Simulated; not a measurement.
# Si2CeCo2, a composed functional: a self-consistent calculation at fixed positions

Program: an electronic-structure code (development build), plane waves with its own PAW datasets. The cell is strained, with displaced atoms. It was generated, and needn't be a real material.

## Input

Lengths are in Å, energies in eV and positions fractional. Keys for the starting density, mixing and convergence are left out.

```yaml
crystal:
  lattice:
    - [0.025416, 3.99725, 0.056213]
    - [4.001888, 0.025416, 0.022696]
    - [1.985627, 1.941919, -4.934161]
  atoms:
    - { symbol: Si, position: [0.376097, 0.372721, 0.240732] }
    - { symbol: Si, position: [0.601598, 0.620443, 0.753057] }
    - { symbol: Ce, position: [0.980006, 0.013013, 0.003625] }
    - { symbol: Co, position: [0.728165, 0.261201, 0.49711] }
    - { symbol: Co, position: [0.245379, 0.762069, 0.500576] }
kpoints:
  mp_grid: { grid: [5, 5, 4], shift: [0.5, 0.5, 0.5] }
magnetization:
  spin_polarized: false
scf:
  occupations: { method: fermi_dirac }
  lower_state_search: "off"
hamiltonian:
  pseudopotentials: { kind: paw }
  xc: { exchange: rpbe, correlation: pbe }
basis:
  ecutwfc: 420
```

## Result

- Free energy: -18128.7248 eV per cell, -3625.7450 eV per atom (its zero depends on the PAW datasets)
- Energy extrapolated to zero smearing: -18128.6129 eV per cell
- Valence electrons: 54
- k-points at the start of the run: 50
- Spin: not polarised

Electrons near each atom are the smooth valence density's integral over a sphere (radii in Å: Si 1.40, Ce 1.40, Co 1.39). The spheres may overlap, only waves up to 11 Å⁻¹ are summed, and the values aren't ionic charges.

| Atom | Electrons |
|---|---|
| Si 1 | 3.72 |
| Si 2 | 3.72 |
| Ce 3 | 9.38 |
| Co 4 | 16.82 |
| Co 5 | 16.82 |

Long-wave Fourier components of the smooth valence density, as its integral over the cell times exp(-iG·r), in electrons:

| h k l | d, Å | Re | Im |
|---|---|---|---|
| 0 0 1 | 4.972 | -21.8 | -0.40 |
| 1 0 0 | 3.744 | 2.00 | 0.48 |
| 0 1 0 | 3.727 | 3.78 | -0.59 |
| 0 1 1 | 3.698 | 3.22 | -0.74 |
| 1 0 1 | 3.672 | 5.58 | 0.59 |
| 1 1 1 | 2.845 | -18.6 | -0.12 |
| 1 -1 0 | 2.810 | -18.4 | -2.91 |
| 1 0 -1 | 2.587 | 5.12 | 0.61 |
| 0 1 -1 | 2.567 | 4.32 | -0.20 |
| 0 1 2 | 2.539 | 4.51 | -0.39 |
| 1 0 2 | 2.517 | 2.18 | 0.17 |
| 1 1 0 | 2.499 | 25.8 | 0.36 |
| 0 0 2 | 2.486 | 24.4 | 0.14 |
| 1 -1 -1 | 2.459 | 25.1 | 3.99 |

This state isn't known to be the ground state.
